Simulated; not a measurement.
# PrS, ωPBEh: a self-consistent calculation at fixed positions

Program: an electronic-structure code (development build), plane waves with its own PAW datasets. The cell is a known structure type with other elements put in, at an estimated volume. It was generated, and needn't be a real material.

## Input

Lengths are in Å, energies in eV and positions fractional. Keys for the starting density, mixing and convergence are left out.

```yaml
crystal:
  lattice:
    - [0.0, 2.8442, 2.8442]
    - [2.8442, 0.0, 2.8442]
    - [2.8442, 2.8442, 0.0]
  atoms:
    - { symbol: Pr, position: [0.0, 0.0, 0.0] }
    - { symbol: S, position: [0.5, 0.5, 0.5] }
kpoints:
  mp_grid: { grid: [3, 3, 3], shift: [0, 0, 0] }
magnetization:
  spin_polarized: false
scf:
  occupations: { method: fermi_dirac }
hamiltonian:
  pseudopotentials: { kind: paw }
  xc: wpbeh
basis:
  ecutwfc: 420
```

## Result

The hybrid ran on the mesh above. Its free energy and density were then corrected to a 6×6×6 mesh, by adding the change that a PBE run showed between the two meshes.

- Free energy: -7838.6537 eV per cell, -3919.3269 eV per atom (its zero depends on the PAW datasets)
- Valence electrons: 19
- Spin: not polarised

Electrons near each atom are the smooth valence density's integral over a sphere (radii in Å: Pr 1.40, S 1.32). The spheres may overlap, only waves up to 11 Å⁻¹ are summed, and the values aren't ionic charges.

| Atom | Electrons |
|---|---|
| Pr 1 | 10.44 |
| S 2 | 5.52 |

Long-wave Fourier components of the smooth valence density, as its integral over the cell times exp(-iG·r), in electrons:

| h k l | d, Å | Re | Im |
|---|---|---|---|
| 0 0 1 | 3.284 | 3.20 | 0.00 |
| 0 1 0 | 3.284 | 3.20 | 0.00 |
| 1 0 0 | 3.284 | 3.20 | 0.00 |
| 1 1 1 | 3.284 | 3.20 | 0.00 |
| 0 1 1 | 2.844 | 7.54 | 0.00 |
| 1 0 1 | 2.844 | 7.54 | 0.00 |
| 1 1 0 | 2.844 | 7.59 | 0.00 |
| 0 1 -1 | 2.011 | 3.26 | 0.00 |
| 1 0 -1 | 2.011 | 3.26 | 0.00 |
| 1 1 2 | 2.011 | 3.19 | 0.00 |
| 1 -1 0 | 2.011 | 3.19 | 0.00 |
| 1 2 1 | 2.011 | 3.26 | 0.00 |
| 2 1 1 | 2.011 | 3.26 | 0.00 |
| 0 1 2 | 1.715 | 1.09 | 0.00 |

A later search on this cell and these settings reached a state 155 meV per atom lower, so the state above isn't the ground state.
